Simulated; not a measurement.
# Nd2Ga4Pr5Se5, PBE: a self-consistent calculation at fixed positions

Program: an electronic-structure code (development build), plane waves with its own PAW datasets. The cell is a stack of two films. It was generated, and needn't be a real material.

## Input

Lengths are in Å, energies in eV and positions fractional. Keys for the starting density, mixing and convergence are left out.

```yaml
crystal:
  lattice:
    - [4.142205, -0.051834, 0.037815]
    - [-2.115992, 3.680235, 0.160009]
    - [0.237234, 1.296084, 26.48865]
  atoms:
    - { symbol: Nd, position: [0.694451, 0.322416, 0.039965] }
    - { symbol: Nd, position: [0.532747, 0.213518, 0.213313] }
    - { symbol: Ga, position: [0.883438, 0.910666, 0.120741] }
    - { symbol: Ga, position: [0.907518, 0.96009, 0.2776] }
    - { symbol: Ga, position: [0.21195, 0.609318, 0.126045] }
    - { symbol: Ga, position: [0.21698, 0.581451, 0.274401] }
    - { symbol: Pr, position: [0.284745, 0.203582, 0.424289] }
    - { symbol: Pr, position: [0.597436, 0.785363, 0.576992] }
    - { symbol: Pr, position: [0.896584, 0.447388, 0.694181] }
    - { symbol: Pr, position: [0.253819, 0.103083, 0.819009] }
    - { symbol: Pr, position: [0.547063, 0.850487, 0.949292] }
    - { symbol: Se, position: [0.599816, 0.820937, 0.371309] }
    - { symbol: Se, position: [0.066558, 0.500089, 0.503496] }
    - { symbol: Se, position: [0.340261, 0.169583, 0.634875] }
    - { symbol: Se, position: [0.546477, 0.805172, 0.757092] }
    - { symbol: Se, position: [0.943229, 0.559636, 0.900166] }
kpoints:
  mp_grid: { grid: [5, 5, 1], shift: [0.5, 0.5, 0.5] }
magnetization:
  spin_polarized: false
scf:
  occupations: { method: fermi_dirac }
  lower_state_search: "off"
hamiltonian:
  pseudopotentials: { kind: paw }
  xc: pbe
basis:
  ecutwfc: 420
```

## Result

- Free energy: -91821.9091 eV per cell, -5738.8693 eV per atom (its zero depends on the PAW datasets)
- Energy extrapolated to zero smearing: -91820.2655 eV per cell
- Valence electrons: 225
- k-points at the start of the run: 13
- Spin: not polarised

Electrons near each atom are the smooth valence density's integral over a sphere (radii in Å: Nd 1.40, Ga 1.40, Pr 1.40, Se 1.40). The spheres may overlap, only waves up to 11 Å⁻¹ are summed, and the values aren't ionic charges.

| Atom | Electrons |
|---|---|
| Nd 1 | 11.57 |
| Nd 2 | 11.64 |
| Ga 3 | 12.27 |
| Ga 4 | 12.42 |
| Ga 5 | 12.28 |
| Ga 6 | 12.39 |
| Pr 7 | 10.52 |
| Pr 8 | 10.52 |
| Pr 9 | 10.58 |
| Pr 10 | 10.48 |
| Pr 11 | 10.63 |
| Se 12 | 15.25 |
| Se 13 | 15.10 |
| Se 14 | 15.37 |
| Se 15 | 15.25 |
| Se 16 | 15.29 |

Long-wave Fourier components of the smooth valence density, as its integral over the cell times exp(-iG·r), in electrons:

| h k l | d, Å | Re | Im |
|---|---|---|---|
| 0 0 1 | 26.390 | -2.60 | -6.71 |
| 0 0 2 | 13.195 | -14.9 | -5.31 |
| 0 0 3 | 8.797 | 0.60 | 4.60 |
| 0 0 4 | 6.597 | -7.16 | 1.38 |
| 0 0 5 | 5.278 | -17.7 | 1.15 |
| 0 0 6 | 4.398 | -25.9 | 19.2 |
| 0 0 7 | 3.770 | -6.31 | 15.0 |
| 0 1 1 | 3.655 | 4.53 | 1.85 |
| 1 -1 0 | 3.640 | -13.3 | 17.5 |
| 0 1 0 | 3.640 | -1.44 | 19.6 |
| 1 -1 -1 | 3.622 | -30.2 | -6.17 |
| 0 1 2 | 3.601 | -33.6 | -4.38 |
| 1 -1 1 | 3.591 | 4.51 | -21.1 |
| 1 0 0 | 3.559 | -4.32 | -2.15 |

This state isn't known to be the ground state.
